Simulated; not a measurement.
# P2Pb4, r2SCAN: a self-consistent calculation at fixed positions

Program: an electronic-structure code (development build), plane waves with its own PAW datasets. The cell is a known structure type with other elements put in, at an estimated volume. It was generated, and needn't be a real material.

## Input

Lengths are in Å, energies in eV and positions fractional. Keys for the starting density, mixing and convergence are left out.

```yaml
crystal:
  lattice:
    - [4.070508, 0.0, 0.0]
    - [0.918953, 6.36137, 0.0]
    - [1.864449, 0.819303, 6.386107]
  atoms:
    - { symbol: P, position: [0.607, 0.1395, 0.9628] }
    - { symbol: P, position: [0.393, 0.8605, 0.0372] }
    - { symbol: Pb, position: [0.44239, 0.22834, 0.66245] }
    - { symbol: Pb, position: [0.55761, 0.77166, 0.33755] }
    - { symbol: Pb, position: [0.18239, 0.3085, 0.19424] }
    - { symbol: Pb, position: [0.81761, 0.6915, 0.80576] }
kpoints:
  mp_grid: { grid: [5, 3, 3], shift: [0.5, 0.5, 0.5] }
magnetization:
  spin_polarized: false
scf:
  occupations: { method: fermi_dirac, width: 0.0253 }
  lower_state_search: "off"
hamiltonian:
  pseudopotentials: { kind: paw }
  xc: r2scan
basis:
  ecutwfc: 500
```

## Result

- Free energy: -49196.0847 eV per cell, -8199.3474 eV per atom (its zero depends on the PAW datasets)
- Energy extrapolated to zero smearing: -49196.0831 eV per cell
- Valence electrons: 66
- k-points at the start of the run: 23
- Spin: not polarised

Electrons near each atom are the smooth valence density's integral over a sphere (radii in Å: P 1.39, Pb 1.40). The spheres may overlap, only waves up to 11 Å⁻¹ are summed, and the values aren't ionic charges.

| Atom | Electrons |
|---|---|
| P 1 | 5.36 |
| P 2 | 5.36 |
| Pb 3 | 12.15 |
| Pb 4 | 12.15 |
| Pb 5 | 12.17 |
| Pb 6 | 12.17 |

Long-wave Fourier components of the smooth valence density, as its integral over the cell times exp(-iG·r), in electrons:

| h k l | d, Å | Re | Im |
|---|---|---|---|
| 0 0 1 | 6.386 | 3.45 | 0.00 |
| 0 1 0 | 6.310 | -0.24 | 0.00 |
| 0 1 1 | 4.804 | 0.61 | 0.00 |
| 0 1 -1 | 4.228 | -0.44 | 0.00 |
| 1 0 0 | 3.889 | -14.0 | 0.00 |
| 1 0 1 | 3.790 | -3.37 | 0.00 |
| 1 1 1 | 3.536 | -16.8 | 0.00 |
| 1 1 0 | 3.475 | -25.5 | 0.00 |
| 0 0 2 | 3.193 | -15.6 | 0.00 |
| 1 -1 0 | 3.167 | 10.6 | 0.00 |
| 0 2 0 | 3.155 | -27.5 | 0.00 |
| 1 -1 1 | 3.022 | 21.0 | 0.00 |
| 0 1 2 | 3.007 | -15.6 | 0.00 |
| 1 0 -1 | 2.992 | 15.3 | 0.00 |

This state isn't known to be the ground state.
